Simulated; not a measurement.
# RbF3Co, PBE0: a self-consistent calculation at fixed positions

Program: an electronic-structure code (development build), plane waves with its own PAW datasets. The cell is a known structure type with other elements put in, at an estimated volume. It was generated, and needn't be a real material.

## Input

Lengths are in Å, energies in eV and positions fractional. Keys for the starting density, mixing and convergence are left out.

```yaml
crystal:
  lattice:
    - [4.102652, 0.0, 0.0]
    - [0.0, 4.102652, 0.0]
    - [0.0, 0.0, 4.102652]
  atoms:
    - { symbol: Rb, position: [0.0, 0.0, 0.0] }
    - { symbol: F, position: [0.5, 0.5, 0.0] }
    - { symbol: F, position: [0.0, 0.5, 0.5] }
    - { symbol: F, position: [0.5, 0.0, 0.5] }
    - { symbol: Co, position: [0.5, 0.5, 0.5], spin: 3.0 }
kpoints:
  mp_grid: { grid: [5, 5, 5], shift: [0, 0, 0] }
magnetization:
  spin_polarized: true
scf:
  occupations: { method: fermi_dirac, width: 0.0462 }
hamiltonian:
  pseudopotentials: { kind: paw }
  xc: pbe0
basis:
  ecutwfc: 420
```

## Result

- Free energy: -10823.5155 eV per cell, -2164.7031 eV per atom (its zero depends on the PAW datasets)
- Energy extrapolated to zero smearing: -10823.5155 eV per cell
- Valence electrons: 47
- k-points at the start of the run: 10
- Spin: collinear
- Total spin moment of the cell: about 3.0 μB

Electrons near each atom are the smooth valence density's integral over a sphere (radii in Å: Rb 1.40, F 0.96, Co 1.39). The spheres may overlap, only waves up to 11 Å⁻¹ are summed, and the values aren't ionic charges. The spin moments are the program's own, from other spheres that don't overlap.

| Atom | Electrons | Spin moment, μB |
|---|---|---|
| Rb 1 | 7.48 | 0.00 |
| F 2 | 6.76 | 0.06 |
| F 3 | 6.76 | 0.06 |
| F 4 | 6.76 | 0.06 |
| Co 5 | 16.33 | 2.67 |

Long-wave Fourier components of the smooth valence density, as its integral over the cell times exp(-iG·r), in electrons:

| h k l | d, Å | Re | Im |
|---|---|---|---|
| 0 0 1 | 4.103 | -14.5 | 0.00 |
| 0 1 0 | 4.103 | -14.5 | 0.00 |
| 1 0 0 | 4.103 | -14.5 | 0.00 |
| 0 1 1 | 2.901 | 10.7 | 0.00 |
| 0 1 -1 | 2.901 | 10.8 | 0.00 |
| 1 0 1 | 2.901 | 10.8 | 0.00 |
| 1 0 -1 | 2.901 | 10.7 | 0.00 |
| 1 1 0 | 2.901 | 10.7 | 0.00 |
| 1 -1 0 | 2.901 | 10.8 | 0.00 |
| 1 1 1 | 2.369 | 6.12 | 0.00 |
| 1 1 -1 | 2.369 | 6.12 | 0.00 |
| 1 -1 1 | 2.369 | 6.08 | 0.00 |
| 1 -1 -1 | 2.369 | 6.12 | 0.00 |
| 0 0 2 | 2.051 | 24.2 | 0.00 |

This state isn't known to be the ground state. A hybrid can settle in a wrong state on a partly filled d or f shell, so these values are doubtful.
